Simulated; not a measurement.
# O4N4Nb4, r2SCAN: a self-consistent calculation at fixed positions

Program: an electronic-structure code (development build), plane waves with its own PAW datasets. The cell is strained, with displaced atoms. It was generated, and needn't be a real material.

## Input

Lengths are in Å, energies in eV and positions fractional. Keys for the starting density, mixing and convergence are left out.

```yaml
crystal:
  lattice:
    - [5.011709, -0.055922, 0.062627]
    - [-0.056631, 5.20324, -0.077768]
    - [-0.865623, -0.068588, 5.042549]
  atoms:
    - { symbol: O, position: [0.051066, 0.328573, 0.355665] }
    - { symbol: O, position: [0.920776, 0.836334, 0.14293] }
    - { symbol: O, position: [0.939994, 0.67304, 0.647942] }
    - { symbol: O, position: [0.068846, 0.173159, 0.854065] }
    - { symbol: "N", position: [0.441411, 0.724622, 0.485933] }
    - { symbol: "N", position: [0.552915, 0.268685, 0.036404] }
    - { symbol: "N", position: [0.577598, 0.243032, 0.532015] }
    - { symbol: "N", position: [0.408761, 0.759048, 0.961752] }
    - { symbol: Nb, position: [0.258017, 0.053427, 0.194797] }
    - { symbol: Nb, position: [0.69836, 0.529368, 0.266133] }
    - { symbol: Nb, position: [0.695129, 0.96455, 0.768071] }
    - { symbol: Nb, position: [0.287024, 0.454848, 0.691716] }
kpoints:
  mp_grid: { grid: [4, 4, 4], shift: [0.0, 0.5, 0.0] }
magnetization:
  spin_polarized: false
scf:
  occupations: { method: fermi_dirac }
  lower_state_search: "off"
hamiltonian:
  pseudopotentials: { kind: paw }
  xc: r2scan
basis:
  ecutwfc: 500
```

## Result

- Free energy: -22079.7222 eV per cell, -1839.9769 eV per atom (its zero depends on the PAW datasets)
- Energy extrapolated to zero smearing: -22079.7221 eV per cell
- Valence electrons: 96
- k-points at the start of the run: 32
- Spin: not polarised

Electrons near each atom are the smooth valence density's integral over a sphere (radii in Å: O 0.95, N 1.02, Nb 1.40). The spheres may overlap, only waves up to 11 Å⁻¹ are summed, and the values aren't ionic charges.

| Atom | Electrons |
|---|---|
| O 1 | 5.85 |
| O 2 | 5.79 |
| O 3 | 5.74 |
| O 4 | 5.83 |
| N 5 | 5.07 |
| N 6 | 5.19 |
| N 7 | 5.09 |
| N 8 | 5.00 |
| Nb 9 | 11.66 |
| Nb 10 | 11.86 |
| Nb 11 | 11.62 |
| Nb 12 | 11.81 |

Long-wave Fourier components of the smooth valence density, as the integral over the cell of the density times exp(-iG·r), in electrons:

| h k l | d, Å | Re | Im |
|---|---|---|---|
| 0 1 0 | 5.200 | -0.84 | -2.09 |
| 0 0 1 | 5.051 | -0.12 | 0.66 |
| 1 0 0 | 4.949 | -5.14 | -0.64 |
| 1 0 -1 | 3.851 | -0.46 | 0.64 |
| 0 1 -1 | 3.679 | 14.7 | -1.41 |
| 1 -1 0 | 3.634 | 9.79 | 0.47 |
| 0 1 1 | 3.570 | 11.3 | 1.33 |
| 1 1 0 | 3.538 | -5.84 | -0.41 |
| 1 0 1 | 3.286 | 1.38 | -2.45 |
| 1 1 -1 | 3.098 | 25.0 | -0.57 |
| 1 -1 -1 | 3.091 | 25.9 | -0.43 |
| 1 -1 1 | 2.826 | -15.6 | -6.66 |
| 1 1 1 | 2.732 | -16.0 | -4.79 |
| 0 2 0 | 2.600 | -1.55 | 0.05 |

This state isn't known to be the ground state.
